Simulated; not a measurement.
# Te2IrTm6, PBE: a self-consistent calculation at fixed positions

Program: an electronic-structure code (development build), plane waves with its own PAW datasets. The cell is a known structure type with other elements put in, then strained and with its atoms displaced. It was generated, and needn't be a real material.

## Input

Lengths are in Å, energies in eV and positions fractional. Keys for the starting density, mixing and convergence are left out.

```yaml
crystal:
  lattice:
    - [8.019765, -0.113774, 0.145481]
    - [-4.108414, 7.046509, 0.06445]
    - [0.073704, 0.080256, 4.17876]
  atoms:
    - { symbol: Te, position: [0.340769, 0.673741, 0.972709] }
    - { symbol: Te, position: [0.654622, 0.325679, 0.012644] }
    - { symbol: Ir, position: [0.989417, 0.987549, 0.524697] }
    - { symbol: Tm, position: [0.582105, 0.964056, 0.524995] }
    - { symbol: Tm, position: [0.425556, 0.391902, 0.485611] }
    - { symbol: Tm, position: [0.97704, 0.620432, 0.49158] }
    - { symbol: Tm, position: [0.219077, 0.995883, 0.009785] }
    - { symbol: Tm, position: [0.771432, 0.778395, 0.992551] }
    - { symbol: Tm, position: [0.013548, 0.245367, 0.018064] }
kpoints:
  mp_grid: { grid: [3, 3, 4], shift: [0.0, 0.5, 0.5] }
magnetization:
  spin_polarized: false
scf:
  occupations: { method: fermi_dirac }
  lower_state_search: "off"
hamiltonian:
  pseudopotentials: { kind: paw }
  xc: pbe
basis:
  ecutwfc: 420
```

## Result

- Free energy: -103370.3643 eV per cell, -11485.5960 eV per atom (its zero depends on the PAW datasets)
- Energy extrapolated to zero smearing: -103369.3227 eV per cell
- Valence electrons: 187
- k-points at the start of the run: 18
- Spin: not polarised

Electrons near each atom are the smooth valence density's integral over a sphere (radii in Å: Te 1.40, Ir 1.40, Tm 1.40). The spheres may overlap, only waves up to 11 Å⁻¹ are summed, and the values aren't ionic charges.

| Atom | Electrons |
|---|---|
| Te 1 | 14.27 |
| Te 2 | 14.27 |
| Ir 3 | 16.14 |
| Tm 4 | 20.94 |
| Tm 5 | 20.91 |
| Tm 6 | 20.94 |
| Tm 7 | 21.09 |
| Tm 8 | 21.18 |
| Tm 9 | 20.96 |

Long-wave Fourier components of the smooth valence density, as its integral over the cell times exp(-iG·r), in electrons:

| h k l | d, Å | Re | Im |
|---|---|---|---|
| 1 -1 0 | 7.040 | 20.6 | -6.02 |
| 0 1 0 | 6.984 | 16.6 | 7.40 |
| 1 0 0 | 6.864 | 11.3 | 3.14 |
| 0 0 1 | 4.174 | 10.9 | 1.00 |
| 1 -2 0 | 4.078 | 1.22 | 13.3 |
| 2 -1 0 | 4.007 | 2.90 | -6.81 |
| 1 1 0 | 3.975 | -3.65 | 4.07 |
| 1 0 1 | 3.650 | 10.8 | -7.97 |
| 0 1 1 | 3.647 | 2.44 | -0.72 |
| 1 -1 1 | 3.610 | 2.18 | 5.10 |
| 1 -1 -1 | 3.571 | 11.0 | 7.60 |
| 0 1 -1 | 3.522 | 15.0 | -10.5 |
| 2 -2 0 | 3.520 | -2.47 | -8.34 |
| 0 2 0 | 3.492 | 2.82 | 14.8 |

This state isn't known to be the ground state.
